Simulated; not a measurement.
# C2H6, r2SCAN: a self-consistent calculation at fixed positions

Program: an electronic-structure code (development build), plane waves with its own PAW datasets. The system is an isolated atom, molecule or cluster in a periodic box.

## Input

Lengths are in Å, energies in eV and positions fractional. Keys for the starting density, mixing and convergence are left out.

```yaml
crystal:
  lattice:
    - [12.283753, 0.0, 0.0]
    - [0.0, 11.427101, 0.0]
    - [0.0, 0.0, 11.454485]
  atoms:
    - { symbol: C, position: [0.444845472, 0.53131755, 0.504974735] }
    - { symbol: C, position: [0.561910463, 0.492597669, 0.504793979] }
    - { symbol: H, position: [0.420440602, 0.570609513, 0.427593226] }
    - { symbol: H, position: [0.392634367, 0.451789582, 0.506461119] }
    - { symbol: H, position: [0.424336846, 0.577931124, 0.578940157] }
    - { symbol: H, position: [0.582747273, 0.467329215, 0.421059843] }
    - { symbol: H, position: [0.574605603, 0.422068876, 0.561286775] }
    - { symbol: H, position: [0.607365633, 0.560407691, 0.537253998] }
kpoints:
  mp_grid: { grid: [1, 1, 1], shift: [0.0, 0.0, 0.0] }
magnetization:
  spin_polarized: false
scf:
  occupations: { method: fermi_dirac, width: 0.0294 }
  lower_state_search: "off"
hamiltonian:
  pseudopotentials: { kind: paw }
  xc: r2scan
basis:
  ecutwfc: 500
```

## Result

- Free energy: -600.2456 eV per cell, -75.0307 eV per atom (its zero depends on the PAW datasets)
- Energy extrapolated to zero smearing: -600.2456 eV per cell
- Valence electrons: 14
- k-points at the start of the run: 1
- Spin: not polarised

Electrons near each atom are the smooth valence density's integral over a sphere (radii in Å: C 1.06, H 0.66). The spheres may overlap, only waves up to 11 Å⁻¹ are summed, and the values aren't ionic charges.

| Atom | Electrons |
|---|---|
| C 1 | 4.77 |
| C 2 | 4.86 |
| H 3 | 0.95 |
| H 4 | 0.86 |
| H 5 | 0.96 |
| H 6 | 0.96 |
| H 7 | 0.94 |
| H 8 | 0.97 |

Long-wave Fourier components of the smooth valence density, as its integral over the cell times exp(-iG·r), in electrons:

| h k l | d, Å | Re | Im |
|---|---|---|---|
| 1 0 0 | 12.284 | -12.2 | 0.16 |
| 0 0 1 | 11.454 | -13.1 | 0.44 |
| 0 1 0 | 11.427 | -13.0 | 0.86 |
| 1 0 1 | 8.377 | 11.4 | -0.53 |
| 1 0 -1 | 8.377 | 11.5 | 0.22 |
| 1 1 0 | 8.367 | 12.0 | -0.97 |
| 1 -1 0 | 8.367 | 10.7 | 0.57 |
| 0 1 1 | 8.090 | 12.2 | -1.16 |
| 0 1 -1 | 8.090 | 12.3 | -0.43 |
| 1 1 1 | 6.756 | -11.1 | 1.21 |
| 1 1 -1 | 6.756 | -11.2 | 0.58 |
| 1 -1 1 | 6.756 | -10.1 | -0.20 |
| 1 -1 -1 | 6.756 | -10.1 | -0.84 |
| 2 0 0 | 6.142 | 7.61 | -0.23 |

This state isn't known to be the ground state.
